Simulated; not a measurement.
# PI2, r2SCAN: a self-consistent calculation at fixed positions

Program: an electronic-structure code (development build), plane waves with its own PAW datasets. The cell is a known structure type with other elements put in, at an estimated volume. It was generated, and needn't be a real material.

## Input

Lengths are in Å, energies in eV and positions fractional. Keys for the starting density, mixing and convergence are left out.

```yaml
crystal:
  lattice:
    - [4.192504, 0.0, 0.0]
    - [-2.096252, 3.630819, 0.0]
    - [0.0, 0.0, 6.873288]
  atoms:
    - { symbol: P, position: [0.0, 0.0, 0.0] }
    - { symbol: I, position: [0.33333, 0.66667, 0.25] }
    - { symbol: I, position: [0.66667, 0.33333, 0.75] }
kpoints:
  mp_grid: { grid: [5, 5, 3], shift: [0.0, 0.0, 0.5] }
magnetization:
  spin_polarized: false
scf:
  occupations: { method: fermi_dirac }
  lower_state_search: "off"
hamiltonian:
  pseudopotentials: { kind: paw }
  xc: r2scan
basis:
  ecutwfc: 500
```

## Result

- Free energy: -15813.7941 eV per cell, -5271.2647 eV per atom (its zero depends on the PAW datasets)
- Energy extrapolated to zero smearing: -15813.7379 eV per cell
- Valence electrons: 39
- k-points at the start of the run: 12
- Spin: not polarised

Electrons near each atom are the smooth valence density's integral over a sphere (radii in Å: P 1.39, I 1.40). The spheres may overlap, only waves up to 11 Å⁻¹ are summed, and the values aren't ionic charges.

| Atom | Electrons |
|---|---|
| P 1 | 3.92 |
| I 2 | 14.98 |
| I 3 | 14.98 |

Long-wave Fourier components of the smooth valence density, as its integral over the cell times exp(-iG·r), in electrons:

| h k l | d, Å | Re | Im |
|---|---|---|---|
| 0 0 1 | 6.873 | 4.02 | 0.00 |
| 0 1 0 | 3.631 | -9.31 | 0.00 |
| 1 0 0 | 3.631 | -9.31 | 0.00 |
| 1 -1 0 | 3.631 | -9.31 | 0.00 |
| 0 0 2 | 3.437 | -20.3 | 0.00 |
| 0 1 1 | 3.210 | 20.3 | 0.00 |
| 0 1 -1 | 3.210 | -16.6 | 0.00 |
| 1 0 1 | 3.210 | -16.6 | 0.00 |
| 1 0 -1 | 3.210 | 20.3 | 0.00 |
| 1 -1 1 | 3.210 | 20.3 | 0.00 |
| 1 -1 -1 | 3.210 | -16.6 | 0.00 |
| 0 1 2 | 2.496 | 9.42 | 0.00 |
| 0 1 -2 | 2.496 | 9.36 | 0.00 |
| 1 0 2 | 2.496 | 9.36 | 0.00 |

This state isn't known to be the ground state.
